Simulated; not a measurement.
# CO2AsH3, HSE06: a self-consistent calculation at fixed positions

Program: an electronic-structure code (development build), plane waves with its own PAW datasets. The system is an isolated atom, molecule or cluster in a periodic box.

## Input

Lengths are in Å, energies in eV and positions fractional. Keys for the starting density, mixing and convergence are left out.

```yaml
crystal:
  lattice:
    - [11.194641, 0.0, 0.0]
    - [0.0, 10.997231, 0.0]
    - [0.0, 0.0, 11.50911]
  atoms:
    - { symbol: C, position: [0.489723959, 0.534552774, 0.438111696] }
    - { symbol: O, position: [0.424030708, 0.43236099, 0.42226544] }
    - { symbol: O, position: [0.580886989, 0.573129092, 0.357451092] }
    - { symbol: As, position: [0.453366704, 0.628666205, 0.555315296] }
    - { symbol: H, position: [0.481822756, 0.371333795, 0.390875794] }
    - { symbol: H, position: [0.635214419, 0.504592604, 0.354818384] }
    - { symbol: H, position: [0.364785581, 0.586293321, 0.645181616] }
kpoints:
  mp_grid: { grid: [1, 1, 1], shift: [0, 0, 0] }
magnetization:
  spin_polarized: false
scf:
  occupations: { method: fixed }
hamiltonian:
  pseudopotentials: { kind: paw }
  xc: hse06
basis:
  ecutwfc: 420
```

## Result

- Free energy: -6286.3301 eV per cell, -898.0472 eV per atom (its zero depends on the PAW datasets)
- Valence electrons: 34
- k-points at the start of the run: 1
- Spin: not polarised

Electrons near each atom are the smooth valence density's integral over a sphere (radii in Å: C 1.06, O 0.95, As 1.40, H 0.66). The spheres may overlap, only waves up to 11 Å⁻¹ are summed, and the values aren't ionic charges.

| Atom | Electrons |
|---|---|
| C 1 | 4.73 |
| O 2 | 6.00 |
| O 3 | 5.93 |
| As 4 | 14.58 |
| H 5 | 0.97 |
| H 6 | 1.05 |
| H 7 | 0.70 |

Long-wave Fourier components of the smooth valence density, as its integral over the cell times exp(-iG·r), in electrons:

| h k l | d, Å | Re | Im |
|---|---|---|---|
| 0 0 1 | 11.509 | -28.0 | -4.33 |
| 1 0 0 | 11.195 | -30.2 | -4.50 |
| 0 1 0 | 10.997 | -26.7 | 11.6 |
| 1 0 1 | 8.025 | 28.2 | 8.38 |
| 1 0 -1 | 8.025 | 22.0 | 1.20 |
| 0 1 1 | 7.951 | 18.8 | -4.80 |
| 0 1 -1 | 7.951 | 24.6 | -14.7 |
| 1 1 0 | 7.845 | 24.4 | -7.49 |
| 1 -1 0 | 7.845 | 22.9 | 13.5 |
| 1 1 1 | 6.482 | -20.2 | 4.14 |
| 1 1 -1 | 6.482 | -20.7 | 6.98 |
| 1 -1 1 | 6.482 | -23.5 | -19.3 |
| 1 -1 -1 | 6.482 | -13.2 | -5.38 |
| 0 0 2 | 5.755 | 14.3 | 4.36 |

This state isn't known to be the ground state.
